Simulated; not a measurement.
# Er2, PBE: a self-consistent calculation at fixed positions

Program: an electronic-structure code (development build), plane waves with its own PAW datasets. The cell matches entry 9010995 of the Crystallography Open Database, at 1.039 times its volume per atom.

## Input

Lengths are in Å, energies in eV and positions fractional. Keys for the starting density, mixing and convergence are left out.

```yaml
crystal:
  lattice:
    - [1.80224, 3.12157, 0.0]
    - [-1.80224, 3.12157, 0.0]
    - [0.0, 0.0, 5.659118]
  atoms:
    - { symbol: Er, position: [0.33333, 0.33334, 0.25] }
    - { symbol: Er, position: [0.66666, 0.66667, 0.75] }
kpoints:
  mp_grid: { grid: [6, 6, 3], shift: [0.0, 0.0, 0.0] }
magnetization:
  spin_polarized: false
scf:
  occupations: { method: cold, width: 0.0421 }
  lower_state_search: "off"
hamiltonian:
  pseudopotentials: { kind: paw }
  xc: pbe
basis:
  ecutwfc: 420
```

## Result

- Free energy: -24171.5315 eV per cell, -12085.7657 eV per atom (its zero depends on the PAW datasets)
- Energy extrapolated to zero smearing: -24171.5315 eV per cell
- Valence electrons: 44
- k-points at the start of the run: 14
- Spin: not polarised

Electrons near each atom are the smooth valence density's integral over a sphere (radii in Å: Er 1.40). The spheres may overlap, only waves up to 11 Å⁻¹ are summed, and the values aren't ionic charges.

| Atom | Electrons |
|---|---|
| Er 1 | 20.02 |
| Er 2 | 20.02 |

Long-wave Fourier components of the smooth valence density, as its integral over the cell times exp(-iG·r), in electrons:

| h k l | d, Å | Re | Im |
|---|---|---|---|
| 0 1 0 | 3.122 | -14.9 | 0.00 |
| 1 1 0 | 3.122 | -14.9 | 0.00 |
| 1 0 0 | 3.122 | -14.9 | 0.00 |
| 0 0 2 | 2.830 | -28.0 | 0.00 |
| 0 1 1 | 2.733 | -23.7 | 0.00 |
| 0 1 -1 | 2.733 | 23.7 | 0.00 |
| 1 1 1 | 2.733 | 23.7 | 0.00 |
| 1 1 -1 | 2.733 | -23.7 | 0.00 |
| 1 0 1 | 2.733 | -23.7 | 0.00 |
| 1 0 -1 | 2.733 | 23.7 | 0.00 |
| 0 1 2 | 2.096 | 10.9 | 0.00 |
| 0 1 -2 | 2.096 | 10.9 | 0.00 |
| 1 0 2 | 2.096 | 10.9 | 0.00 |
| 1 0 -2 | 2.096 | 10.9 | 0.00 |

This state isn't known to be the ground state.
